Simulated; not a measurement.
# Cu2CaS2, PBE0: a self-consistent calculation at fixed positions

Program: an electronic-structure code (development build), plane waves with its own PAW datasets. The cell matches entry 4001658 of the Crystallography Open Database, at 0.971 times its volume per atom.

## Input

Lengths are in Å, energies in eV and positions fractional. Keys for the starting density, mixing and convergence are left out.

```yaml
crystal:
  lattice:
    - [1.951014, 3.379256, 0.0]
    - [-1.951014, 3.379256, 0.0]
    - [0.0, 0.0, 6.460135]
  atoms:
    - { symbol: Cu, position: [0.3333, 0.3334, 0.37649], spin: 1.0 }
    - { symbol: Cu, position: [0.6667, 0.6666, 0.62351], spin: 1.0 }
    - { symbol: Ca, position: [0.0, 0.0, 0.0] }
    - { symbol: S, position: [0.3333, 0.3334, 0.7463] }
    - { symbol: S, position: [0.6667, 0.6666, 0.2537] }
kpoints:
  mp_grid: { grid: [3, 3, 2], shift: [0, 0, 0] }
magnetization:
  spin_polarized: true
scf:
  occupations: { method: fermi_dirac }
hamiltonian:
  pseudopotentials: { kind: paw }
  xc: pbe0
basis:
  ecutwfc: 420
```

## Result

The hybrid ran on the mesh above. Its free energy and density were then corrected to a 5×5×3 mesh, by adding the change that a PBE run showed between the two meshes.

- Free energy: -16877.4441 eV per cell, -3375.4888 eV per atom (its zero depends on the PAW datasets)
- Valence electrons: 60
- k-points at the start of the run: 8
- Spin: collinear, with every site's spin moment under 0.01 μB

Electrons near each atom are the smooth valence density's integral over a sphere (radii in Å: Cu 1.40, Ca 1.40, S 1.32). The spheres may overlap, only waves up to 11 Å⁻¹ are summed, and the values aren't ionic charges.

| Atom | Electrons |
|---|---|
| Cu 1 | 18.69 |
| Cu 2 | 18.69 |
| Ca 3 | 8.45 |
| S 4 | 5.55 |
| S 5 | 5.55 |

Long-wave Fourier components of the smooth valence density, as its integral over the cell times exp(-iG·r), in electrons:

| h k l | d, Å | Re | Im |
|---|---|---|---|
| 0 0 1 | 6.460 | -17.2 | 0.00 |
| 1 0 0 | 3.379 | -12.4 | 0.00 |
| 1 1 0 | 3.379 | -12.4 | 0.00 |
| 0 1 0 | 3.379 | -12.4 | 0.00 |
| 0 0 2 | 3.230 | 0.51 | 0.00 |
| 1 0 1 | 2.994 | 2.88 | 0.00 |
| 1 0 -1 | 2.994 | 29.2 | 0.00 |
| 1 1 1 | 2.994 | 29.2 | 0.00 |
| 1 1 -1 | 2.994 | 2.88 | 0.00 |
| 0 1 1 | 2.994 | 2.90 | 0.00 |
| 0 1 -1 | 2.994 | 29.2 | 0.00 |
| 1 0 2 | 2.335 | 27.8 | 0.00 |
| 1 0 -2 | 2.335 | -16.5 | 0.00 |
| 1 1 2 | 2.335 | -16.5 | 0.00 |

This state isn't known to be the ground state.
